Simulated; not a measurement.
# Ta2O5, PBE: a self-consistent calculation at fixed positions

Program: an electronic-structure code (development build), plane waves with its own PAW datasets. The cell is strained, with displaced atoms. It was generated, and needn't be a real material.

## Input

Lengths are in Å, energies in eV and positions fractional. Keys for the starting density, mixing and convergence are left out.

```yaml
crystal:
  lattice:
    - [2.66645868, 2.3729997, 0.00158619]
    - [2.73176726, -2.44562007, -0.0389502]
    - [1.92852136, -0.07337657, -5.60221011]
  atoms:
    - { symbol: Ta, position: [0.21158449, 0.21032973, 0.73539177] }
    - { symbol: Ta, position: [0.78654781, 0.76685618, 0.27521782] }
    - { symbol: O, position: [0.34081599, 0.01836045, 0.07069614] }
    - { symbol: O, position: [0.96822678, 0.64048764, 0.93129718] }
    - { symbol: O, position: [0.77845685, 0.39664557, 0.67969438] }
    - { symbol: O, position: [0.59919515, 0.2398195, 0.31345826] }
    - { symbol: O, position: [0.19718327, 0.79098115, 0.50121255] }
kpoints:
  mp_grid: { grid: [5, 5, 3], shift: [0.5, 0.5, 0.0] }
magnetization:
  spin_polarized: false
scf:
  occupations: { method: fermi_dirac }
  lower_state_search: "off"
hamiltonian:
  pseudopotentials: { kind: paw }
  xc: pbe
basis:
  ecutwfc: 420
```

## Result

- Free energy: -22703.0805 eV per cell, -3243.2972 eV per atom (its zero depends on the PAW datasets)
- Energy extrapolated to zero smearing: -22703.0778 eV per cell
- Valence electrons: 56
- k-points at the start of the run: 38
- Spin: not polarised

Electrons near each atom are the smooth valence density's integral over a sphere (radii in Å: Ta 1.40, O 0.95). The spheres may overlap, only waves up to 11 Å⁻¹ are summed, and the values aren't ionic charges.

| Atom | Electrons |
|---|---|
| Ta 1 | 11.91 |
| Ta 2 | 11.49 |
| O 3 | 5.72 |
| O 4 | 5.69 |
| O 5 | 5.99 |
| O 6 | 5.85 |
| O 7 | 5.75 |

Long-wave Fourier components of the smooth valence density, as its integral over the cell times exp(-iG·r), in electrons:

| h k l | d, Å | Re | Im |
|---|---|---|---|
| 0 0 1 | 5.588 | -2.43 | -0.05 |
| 0 1 0 | 3.534 | 2.06 | 0.30 |
| 1 0 0 | 3.465 | 4.09 | -0.14 |
| 0 1 1 | 3.380 | 11.9 | -5.18 |
| 1 0 1 | 3.275 | 10.8 | 5.66 |
| 0 0 2 | 2.794 | -7.28 | 0.40 |
| 0 1 -1 | 2.705 | -6.57 | 6.24 |
| 1 0 -1 | 2.698 | -6.67 | -8.24 |
| 1 1 1 | 2.675 | -1.37 | -0.91 |
| 1 1 0 | 2.546 | -7.14 | -1.22 |
| 0 1 2 | 2.508 | -2.36 | 7.62 |
| 1 0 2 | 2.445 | -2.44 | -7.40 |
| 1 -1 0 | 2.408 | -2.14 | -15.0 |
| 1 1 2 | 2.299 | -3.55 | -0.32 |

This state isn't known to be the ground state.
